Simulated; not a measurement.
# Pr2O2Te, r2SCAN with spin-orbit coupling: a self-consistent calculation at fixed positions

Program: an electronic-structure code (development build), plane waves with its own PAW datasets. The cell is strained, with displaced atoms. It was generated, and needn't be a real material.

## Input

Lengths are in Å, energies in eV and positions fractional. Keys for the starting density, mixing and convergence are left out.

```yaml
crystal:
  lattice:
    - [-0.036465, 4.024524, 0.085471]
    - [4.130119, -0.036465, 0.002862]
    - [2.042291, 1.858559, -6.482588]
  atoms:
    - { symbol: Pr, position: [0.317305, 0.382853, 0.317748], spin: 2, spin_axis: [0.28984, 0.26377, -0.92001] }
    - { symbol: Pr, position: [0.611622, 0.660516, 0.688359], spin: -2, spin_axis: [0.28984, 0.26377, -0.92001] }
    - { symbol: O, position: [0.301821, 0.724368, 0.485378] }
    - { symbol: O, position: [0.775685, 0.24064, 0.472532] }
    - { symbol: Te, position: [0.956048, 0.971106, 0.998084] }
kpoints:
  mp_grid: { grid: [5, 5, 3], shift: [0.5, 0.5, 0.5] }
magnetization:
  noncollinear: true
  spin_orbit: true
scf:
  occupations: { method: gaussian, width: 0.2074 }
hamiltonian:
  pseudopotentials: { kind: paw_fr }
  xc: r2scan
basis:
  ecutwfc: 500
```

## Result

- Free energy: -21997.4753 eV per cell, -4399.4951 eV per atom (its zero depends on the PAW datasets)
- Energy extrapolated to zero smearing: -21997.4662 eV per cell
- Valence electrons: 54
- k-points at the start of the run: 75
- Spin: spinor wavefunctions
- Total spin moment of the cell: about (0.0, 0.0, 0.1) μB

Electrons near each atom are the smooth valence density's integral over a sphere (radii in Å: Pr 1.40, O 0.95, Te 1.40). The spheres may overlap, only waves up to 11 Å⁻¹ are summed, and the values aren't ionic charges. The spin moments are the program's own, under a smooth weight round each atom that overlaps its neighbours', so an atom can show some of a neighbour's spin and they needn't add up to the total.

| Atom | Electrons | Spin moment (x, y, z), μB |
|---|---|---|
| Pr 1 | 10.63 | 0.53, 0.48, -1.68 |
| Pr 2 | 10.48 | -0.55, -0.50, 1.74 |
| O 3 | 5.82 | 0.00, 0.00, -0.01 |
| O 4 | 5.74 | 0.01, 0.01, -0.02 |
| Te 5 | 14.23 | 0.00, 0.00, -0.01 |

Long-wave Fourier components of the smooth valence density, as its integral over the cell times exp(-iG·r), in electrons:

| h k l | d, Å | Re | Im |
|---|---|---|---|
| 0 0 1 | 6.522 | -5.52 | -1.22 |
| 0 1 0 | 3.939 | 1.12 | 3.34 |
| 0 1 1 | 3.935 | 4.72 | 3.40 |
| 1 0 0 | 3.889 | 1.40 | 1.35 |
| 1 0 1 | 3.798 | 4.96 | 1.60 |
| 0 0 2 | 3.261 | 10.7 | 3.12 |
| 1 0 -1 | 3.016 | 20.3 | 4.95 |
| 0 1 -1 | 2.997 | 20.9 | 0.34 |
| 0 1 2 | 2.991 | 20.6 | 0.10 |
| 1 -1 0 | 2.907 | 10.9 | 7.77 |
| 1 0 2 | 2.892 | 17.7 | 4.64 |
| 1 1 1 | 2.856 | 9.51 | 4.79 |
| 1 -1 -1 | 2.684 | 11.9 | -4.81 |
| 1 1 0 | 2.646 | 13.6 | 2.36 |

This state isn't known to be the ground state. An open f shell has many self-consistent states, and a run often ends in a higher one.
